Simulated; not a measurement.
# LuF6Cr, PBE with spin-orbit coupling: a self-consistent calculation at fixed positions

Program: an electronic-structure code (development build), plane waves with its own PAW datasets. The cell is a known structure type with other elements put in, then strained and with its atoms displaced. It was generated, and needn't be a real material.

## Input

Lengths are in Å, energies in eV and positions fractional. Keys for the starting density, mixing and convergence are left out.

```yaml
crystal:
  lattice:
    - [3.427077, 2.049808, 2.26693]
    - [-3.401913, 2.017183, 2.257098]
    - [-0.015672, -4.046959, 2.244044]
  atoms:
    - { symbol: Lu, position: [0.498954, 0.506365, 0.496412] }
    - { symbol: F, position: [0.259737, 0.87061, 0.254563] }
    - { symbol: F, position: [0.268486, 0.272868, 0.887887] }
    - { symbol: F, position: [0.898162, 0.270316, 0.273621] }
    - { symbol: F, position: [0.761049, 0.114819, 0.734863] }
    - { symbol: F, position: [0.117981, 0.755718, 0.752411] }
    - { symbol: F, position: [0.747006, 0.719252, 0.120507] }
    - { symbol: Cr, position: [0.99877, 2.4e-05, 0.023582], spin: 3, spin_axis: [-0.00339, -0.87454, 0.48494] }
kpoints:
  mp_grid: { grid: [4, 4, 4], shift: [0.0, 0.5, 0.0] }
magnetization:
  noncollinear: true
  spin_orbit: true
scf:
  occupations: { method: cold, width: 0.0147 }
hamiltonian:
  pseudopotentials: { kind: paw_fr }
  xc: pbe
basis:
  ecutwfc: 420
```

## Result

- Free energy: -22982.7452 eV per cell, -2872.8432 eV per atom (its zero depends on the PAW datasets)
- Energy extrapolated to zero smearing: -22982.7452 eV per cell
- Valence electrons: 81
- k-points at the start of the run: 64
- Spin: spinor wavefunctions
- Total spin moment of the cell: about (0.0, -0.3, 3.0) μB

Electrons near each atom are the smooth valence density's integral over a sphere (radii in Å: Lu 1.40, F 0.96, Cr 1.40). The spheres may overlap, only waves up to 11 Å⁻¹ are summed, and the values aren't ionic charges. The spin moments are the program's own, under a smooth weight round each atom that overlaps its neighbours', so an atom can show some of a neighbour's spin and they needn't add up to the total.

| Atom | Electrons | Spin moment (x, y, z), μB |
|---|---|---|
| Lu 1 | 22.35 | 0.00, 0.00, 0.03 |
| F 2 | 6.83 | 0.00, -0.04, 0.35 |
| F 3 | 6.74 | 0.00, -0.02, 0.17 |
| F 4 | 6.81 | 0.00, -0.04, 0.34 |
| F 5 | 6.78 | 0.00, -0.03, 0.27 |
| F 6 | 6.80 | 0.00, -0.03, 0.29 |
| F 7 | 6.78 | 0.00, -0.03, 0.27 |
| Cr 8 | 16.60 | -0.01, -0.27, 2.42 |

Long-wave Fourier components of the smooth valence density, as its integral over the cell times exp(-iG·r), in electrons:

| h k l | d, Å | Re | Im |
|---|---|---|---|
| 0 0 1 | 4.510 | -1.25 | -2.27 |
| 1 0 0 | 4.492 | -0.01 | -0.53 |
| 0 1 0 | 4.461 | -2.54 | 1.21 |
| 1 0 -1 | 3.500 | 23.4 | 0.04 |
| 0 1 -1 | 3.471 | 22.0 | -0.28 |
| 1 -1 0 | 3.414 | 23.8 | 0.74 |
| 1 1 0 | 2.964 | 29.7 | -1.23 |
| 1 0 1 | 2.939 | 28.1 | -1.78 |
| 0 1 1 | 2.938 | 28.1 | 0.65 |
| 1 1 -1 | 2.779 | 1.49 | 1.51 |
| 1 -1 -1 | 2.729 | 1.52 | -1.35 |
| 1 -1 1 | 2.716 | 0.62 | -2.91 |
| 1 1 1 | 2.256 | -29.0 | 1.02 |
| 0 0 2 | 2.255 | 4.54 | -0.76 |

This state isn't known to be the ground state.
